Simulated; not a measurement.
# La3Ag3Mg3, PBE: a self-consistent calculation at fixed positions

Program: an electronic-structure code (development build), plane waves with its own PAW datasets. The cell is a known structure type with other elements put in, at an estimated volume. It was generated, and needn't be a real material.

## Input

Lengths are in Å, energies in eV and positions fractional. Keys for the starting density, mixing and convergence are left out.

```yaml
crystal:
  lattice:
    - [3.991223, 6.913, 0.0]
    - [-3.991223, 6.913, 0.0]
    - [0.0, 0.0, 4.311625]
  atoms:
    - { symbol: La, position: [0.595, 0.405, 0.5] }
    - { symbol: La, position: [0.405, 0.0, 0.5] }
    - { symbol: La, position: [0.0, 0.595, 0.5] }
    - { symbol: Ag, position: [0.3333, 0.3334, 0.0] }
    - { symbol: Ag, position: [0.6667, 0.6666, 0.0] }
    - { symbol: Ag, position: [0.0, 0.0, 0.5] }
    - { symbol: Mg, position: [0.25, 0.75, 0.0] }
    - { symbol: Mg, position: [0.75, 0.0, 0.0] }
    - { symbol: Mg, position: [0.0, 0.25, 0.0] }
kpoints:
  mp_grid: { grid: [3, 3, 4], shift: [0.0, 0.0, 0.0] }
magnetization:
  spin_polarized: false
scf:
  occupations: { method: fermi_dirac }
  lower_state_search: "off"
hamiltonian:
  pseudopotentials: { kind: paw }
  xc: pbe
basis:
  ecutwfc: 420
```

## Result

- Free energy: -47296.0168 eV per cell, -5255.1130 eV per atom (its zero depends on the PAW datasets)
- Energy extrapolated to zero smearing: -47295.8758 eV per cell
- Valence electrons: 120
- k-points at the start of the run: 12
- Spin: not polarised

Electrons near each atom are the smooth valence density's integral over a sphere (radii in Å: La 1.40, Ag 1.40, Mg 1.40). The spheres may overlap, only waves up to 11 Å⁻¹ are summed, and the values aren't ionic charges.

| Atom | Electrons |
|---|---|
| La 1 | 8.17 |
| La 2 | 8.17 |
| La 3 | 8.17 |
| Ag 4 | 18.12 |
| Ag 5 | 18.12 |
| Ag 6 | 18.10 |
| Mg 7 | 8.91 |
| Mg 8 | 8.91 |
| Mg 9 | 8.91 |

Long-wave Fourier components of the smooth valence density, as its integral over the cell times exp(-iG·r), in electrons:

| h k l | d, Å | Re | Im |
|---|---|---|---|
| 0 1 0 | 6.913 | 3.41 | 0.00 |
| 1 0 0 | 6.913 | 3.43 | 0.00 |
| 1 1 0 | 6.913 | 3.43 | 0.00 |
| 0 0 1 | 4.312 | 20.8 | 0.00 |
| 1 2 0 | 3.991 | 29.2 | 3.88 |
| 1 -1 0 | 3.991 | 29.2 | 3.88 |
| 2 1 0 | 3.991 | 29.2 | -3.88 |
| 0 1 1 | 3.658 | -17.5 | 0.00 |
| 0 1 -1 | 3.658 | -17.5 | 0.00 |
| 1 0 1 | 3.658 | -17.5 | 0.00 |
| 1 0 -1 | 3.658 | -17.5 | 0.00 |
| 1 1 1 | 3.658 | -17.5 | 0.00 |
| 1 1 -1 | 3.658 | -17.5 | 0.00 |
| 0 2 0 | 3.457 | 1.01 | 0.00 |

This state isn't known to be the ground state.
